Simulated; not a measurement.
# Pt7Be4Te, r2SCAN: a self-consistent calculation at fixed positions

Program: an electronic-structure code (development build), plane waves with its own PAW datasets. The cell is a known structure type with other elements put in, at an estimated volume. It was generated, and needn't be a real material.

## Input

Lengths are in Å, energies in eV and positions fractional. Keys for the starting density, mixing and convergence are left out.

```yaml
crystal:
  lattice:
    - [0.0, 4.245877, 4.245877]
    - [4.245877, 0.0, 4.245877]
    - [4.245877, 4.245877, 0.0]
  atoms:
    - { symbol: Pt, position: [0.75, 0.75, 0.75] }
    - { symbol: Pt, position: [0.7468, 0.2532, 0.2532] }
    - { symbol: Pt, position: [0.7468, 0.2532, 0.7468] }
    - { symbol: Pt, position: [0.2532, 0.7468, 0.7468] }
    - { symbol: Pt, position: [0.2532, 0.7468, 0.2532] }
    - { symbol: Pt, position: [0.7468, 0.7468, 0.2532] }
    - { symbol: Pt, position: [0.2532, 0.2532, 0.7468] }
    - { symbol: Be, position: [0.627, 0.627, 0.627] }
    - { symbol: Be, position: [0.119, 0.627, 0.627] }
    - { symbol: Be, position: [0.627, 0.627, 0.119] }
    - { symbol: Be, position: [0.627, 0.119, 0.627] }
    - { symbol: Te, position: [0.0, 0.0, 0.0] }
kpoints:
  mp_grid: { grid: [4, 4, 4], shift: [0.0, 0.0, 0.0] }
magnetization:
  spin_polarized: false
scf:
  occupations: { method: fermi_dirac, width: 0.1184 }
  lower_state_search: "off"
hamiltonian:
  pseudopotentials: { kind: paw }
  xc: r2scan
basis:
  ecutwfc: 500
```

## Result

- Free energy: -95096.5733 eV per cell, -7924.7144 eV per atom (its zero depends on the PAW datasets)
- Energy extrapolated to zero smearing: -95096.4804 eV per cell
- Valence electrons: 150
- k-points at the start of the run: 8
- Spin: not polarised

Electrons near each atom are the smooth valence density's integral over a sphere (radii in Å: Pt 1.40, Be 1.31, Te 1.40). The spheres may overlap, only waves up to 11 Å⁻¹ are summed, and the values aren't ionic charges.

| Atom | Electrons |
|---|---|
| Pt 1 | 18.11 |
| Pt 2 | 17.91 |
| Pt 3 | 17.91 |
| Pt 4 | 17.91 |
| Pt 5 | 17.91 |
| Pt 6 | 17.91 |
| Pt 7 | 17.91 |
| Be 8 | 6.86 |
| Be 9 | 6.86 |
| Be 10 | 6.86 |
| Be 11 | 6.86 |
| Te 12 | 17.18 |

Long-wave Fourier components of the smooth valence density, as its integral over the cell times exp(-iG·r), in electrons:

| h k l | d, Å | Re | Im |
|---|---|---|---|
| 0 0 1 | 4.903 | 9.02 | 16.6 |
| 0 1 0 | 4.903 | 9.02 | 16.6 |
| 1 0 0 | 4.903 | 9.02 | 16.6 |
| 1 1 1 | 4.903 | 9.02 | -16.6 |
| 0 1 1 | 4.246 | 25.4 | 0.00 |
| 1 0 1 | 4.246 | 25.4 | 0.00 |
| 1 1 0 | 4.246 | 25.4 | 0.00 |
| 0 1 -1 | 3.002 | -1.55 | 0.00 |
| 1 0 -1 | 3.002 | -1.55 | 0.00 |
| 1 1 2 | 3.002 | -1.55 | 0.00 |
| 1 -1 0 | 3.002 | -1.55 | 0.00 |
| 1 2 1 | 3.002 | -1.55 | 0.00 |
| 2 1 1 | 3.002 | -1.55 | 0.00 |
| 1 1 -1 | 2.560 | 9.18 | 8.61 |

This state isn't known to be the ground state.
